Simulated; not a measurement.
# Sn2P2O, PBE with spin-orbit coupling: a self-consistent calculation at fixed positions

Program: an electronic-structure code (development build), plane waves with its own PAW datasets. The cell is a crystal's, with a point defect. It was generated, and needn't be a real material.

## Input

Lengths are in Å, energies in eV and positions fractional. Keys for the starting density, mixing and convergence are left out.

```yaml
crystal:
  lattice:
    - [-1.849355, 1.919239, 3.069602]
    - [3.792214, 0.058821, 0.022282]
    - [1.966998, 5.965017, -3.127202]
  atoms:
    - { symbol: Sn, position: [0.960362, 0.968299, 0.009932] }
    - { symbol: Sn, position: [0.494451, 0.983293, 0.479863] }
    - { symbol: P, position: [0.188652, 0.396918, 0.314782] }
    - { symbol: P, position: [0.660577, 0.43517, 0.750462] }
    - { symbol: O, position: [0.396409, 0.856302, 0.870154] }
kpoints:
  mp_grid: { grid: [5, 6, 3], shift: [0.5, 0.0, 0.5] }
magnetization:
  noncollinear: true
  spin_orbit: true
scf:
  occupations: { method: fermi_dirac }
hamiltonian:
  pseudopotentials: { kind: paw_fr }
  xc: pbe
basis:
  ecutwfc: 420
```

## Result

- Free energy: -14128.4526 eV per cell, -2825.6905 eV per atom (its zero depends on the PAW datasets)
- Energy extrapolated to zero smearing: -14128.4211 eV per cell
- Valence electrons: 44
- k-points at the start of the run: 46
- Spin: spinor wavefunctions, with every site's spin moment under 0.01 μB

Electrons near each atom are the smooth valence density's integral over a sphere (radii in Å: Sn 1.40, P 1.39, O 0.95). The spheres may overlap, only waves up to 11 Å⁻¹ are summed, and the values aren't ionic charges.

| Atom | Electrons |
|---|---|
| Sn 1 | 12.12 |
| Sn 2 | 12.34 |
| P 3 | 4.56 |
| P 4 | 4.59 |
| O 5 | 5.60 |

Long-wave Fourier components of the smooth valence density, as its integral over the cell times exp(-iG·r), in electrons:

| h k l | d, Å | Re | Im |
|---|---|---|---|
| 0 0 1 | 6.693 | 2.33 | 2.12 |
| 1 0 0 | 3.634 | -4.48 | -1.23 |
| 0 0 2 | 3.346 | 13.5 | 7.38 |
| 0 1 1 | 3.334 | -0.28 | 3.94 |
| 1 0 1 | 3.302 | 12.8 | -2.67 |
| 0 1 0 | 3.250 | 16.2 | 4.22 |
| 1 -1 0 | 3.243 | -3.63 | 2.27 |
| 1 -1 -1 | 3.216 | 10.7 | 2.76 |
| 1 0 -1 | 3.095 | 14.8 | 4.84 |
| 0 1 2 | 2.775 | 13.9 | 5.87 |
| 1 -1 1 | 2.691 | 13.5 | -2.58 |
| 1 -1 -2 | 2.645 | 1.96 | 7.54 |
| 0 1 -1 | 2.635 | 4.42 | 3.10 |
| 1 0 2 | 2.562 | 3.85 | -3.95 |

This state isn't known to be the ground state.
